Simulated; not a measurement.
# Ge2Ni2Sm, PBE +U: a self-consistent calculation at fixed positions

Program: an electronic-structure code (development build), plane waves with its own PAW datasets. The cell is a known structure type with other elements put in, at an estimated volume. It was generated, and needn't be a real material.

## Input

Lengths are in Å, energies in eV and positions fractional. Keys for the starting density, mixing and convergence are left out.

```yaml
crystal:
  lattice:
    - [0.0, 4.13228533, 0.0]
    - [4.13228533, 0.0, 0.0]
    - [2.06614266, 2.06614266, -4.91771961]
  atoms:
    - { symbol: Ge, position: [0.369, 0.369, 0.262], spin: 0.0 }
    - { symbol: Ge, position: [0.631, 0.631, 0.738], spin: 0.0 }
    - { symbol: Ni, position: [0.25, 0.75, 0.5], spin: 2.0 }
    - { symbol: Ni, position: [0.75, 0.25, 0.5], spin: 2.0 }
    - { symbol: Sm, position: [0.0, 0.0, 0.0], spin: 5.0 }
kpoints:
  mp_grid: { grid: [5, 5, 4], shift: [0.0, 0.0, 0.0] }
magnetization:
  spin_polarized: true
scf:
  occupations: { method: fermi_dirac }
hamiltonian:
  pseudopotentials: { kind: paw }
  xc: pbe
  hubbard:
    projectors: all-electron-ortho-atomic
    sites:
      - { species: Ni, l: d, u_eff: 5.69 }
      - { species: Sm, l: f, u_eff: 3.1 }
basis:
  ecutwfc: 420
```

## Result

- Free energy: -28511.2564 eV per cell, -5702.2513 eV per atom (its zero depends on the PAW datasets)
- Energy extrapolated to zero smearing: -28511.2045 eV per cell
- Valence electrons: 80
- k-points at the start of the run: 51 (the crystal's symmetry wasn't imposed)
- Spin: collinear
- Total spin moment of the cell: about 7.1 μB

Electrons near each atom are the smooth valence density's integral over a sphere (radii in Å: Ge 1.40, Ni 1.38, Sm 1.40). The spheres may overlap, only waves up to 11 Å⁻¹ are summed, and the values aren't ionic charges. The spin moments are the program's own, from other spheres that don't overlap.

| Atom | Electrons | Spin moment, μB |
|---|---|---|
| Ge 1 | 13.25 | 0.00 |
| Ge 2 | 13.25 | 0.00 |
| Ni 3 | 17.84 | 0.70 |
| Ni 4 | 17.84 | 0.70 |
| Sm 5 | 13.88 | 5.58 |

Long-wave Fourier components of the smooth valence density, as its integral over the cell times exp(-iG·r), in electrons:

| h k l | d, Å | Re | Im |
|---|---|---|---|
| 0 0 1 | 4.918 | -21.7 | 0.00 |
| 0 1 0 | 3.810 | -4.22 | 0.00 |
| 1 0 0 | 3.810 | -4.22 | 0.00 |
| 0 1 1 | 3.810 | -4.22 | 0.00 |
| 1 0 1 | 3.810 | -4.21 | 0.00 |
| 1 1 1 | 2.922 | 0.50 | 0.00 |
| 1 -1 0 | 2.922 | 0.51 | 0.00 |
| 0 1 -1 | 2.568 | 21.1 | 0.00 |
| 1 0 -1 | 2.568 | 21.1 | 0.00 |
| 0 1 2 | 2.568 | 21.1 | 0.00 |
| 1 0 2 | 2.568 | 21.1 | 0.00 |
| 1 1 0 | 2.512 | 30.7 | 0.00 |
| 1 -1 1 | 2.512 | 30.7 | 0.00 |
| 1 -1 -1 | 2.512 | 30.7 | 0.00 |

This state isn't known to be the ground state. An open f shell has many self-consistent states, and a run often ends in a higher one.
